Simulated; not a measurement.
# S2CuSc, PBE0: a self-consistent calculation at fixed positions

Program: an electronic-structure code (development build), plane waves with its own PAW datasets. The cell is strained, with displaced atoms. It was generated, and needn't be a real material.

## Input

Lengths are in Å, energies in eV and positions fractional. Keys for the starting density, mixing and convergence are left out.

```yaml
crystal:
  lattice:
    - [1.847871, 3.173599, 0.000869]
    - [-1.849951, 3.1748, -0.001586]
    - [0.004009, -0.000676, 6.037927]
  atoms:
    - { symbol: S, position: [0.282569, 0.361615, 0.776416], spin: 0.0 }
    - { symbol: S, position: [0.742822, 0.63349, 0.246878], spin: 0.0 }
    - { symbol: Cu, position: [0.329477, 0.330728, 0.383316], spin: 1.0 }
    - { symbol: Sc, position: [0.02152, 0.031146, 0.973602], spin: 0.0 }
kpoints:
  mp_grid: { grid: [3, 3, 2], shift: [0, 0, 0] }
magnetization:
  spin_polarized: true
scf:
  occupations: { method: fermi_dirac, width: 0.0728 }
hamiltonian:
  pseudopotentials: { kind: paw }
  xc: pbe0
basis:
  ecutwfc: 420
```

## Result

The hybrid ran on the mesh above. Its free energy and density were then corrected to a 6×6×3 mesh, by adding the change that a PBE run showed between the two meshes.

- Free energy: -10571.1206 eV per cell, -2642.7801 eV per atom (its zero depends on the PAW datasets)
- Valence electrons: 42
- k-points at the start of the run: 10
- Spin: collinear, with every site's spin moment under 0.01 μB

Electrons near each atom are the smooth valence density's integral over a sphere (radii in Å: S 1.32, Cu 1.40, Sc 1.40). The spheres may overlap, only waves up to 11 Å⁻¹ are summed, and the values aren't ionic charges.

| Atom | Electrons |
|---|---|
| S 1 | 5.62 |
| S 2 | 5.70 |
| Cu 3 | 18.91 |
| Sc 4 | 9.73 |

Long-wave Fourier components of the smooth valence density, as the integral over the cell of the density times exp(-iG·r), in electrons:

| h k l | d, Å | Re | Im |
|---|---|---|---|
| 0 0 1 | 6.038 | -3.10 | -10.3 |
| 0 1 0 | 3.196 | -4.78 | -14.5 |
| 1 0 0 | 3.194 | -1.36 | -14.0 |
| 1 1 0 | 3.174 | -5.79 | 10.8 |
| 0 0 2 | 3.019 | 2.25 | 17.4 |
| 0 1 -1 | 2.826 | 15.1 | 2.09 |
| 1 0 1 | 2.825 | 7.25 | 13.3 |
| 0 1 1 | 2.823 | 5.95 | 13.4 |
| 1 0 -1 | 2.822 | 14.3 | 2.99 |
| 1 1 -1 | 2.810 | 5.91 | -16.7 |
| 1 1 1 | 2.809 | 15.7 | -4.27 |
| 0 1 -2 | 2.196 | -6.22 | 2.75 |
| 1 0 2 | 2.195 | 15.5 | -6.13 |
| 0 1 2 | 2.193 | 16.5 | -6.62 |

This state isn't known to be the ground state.
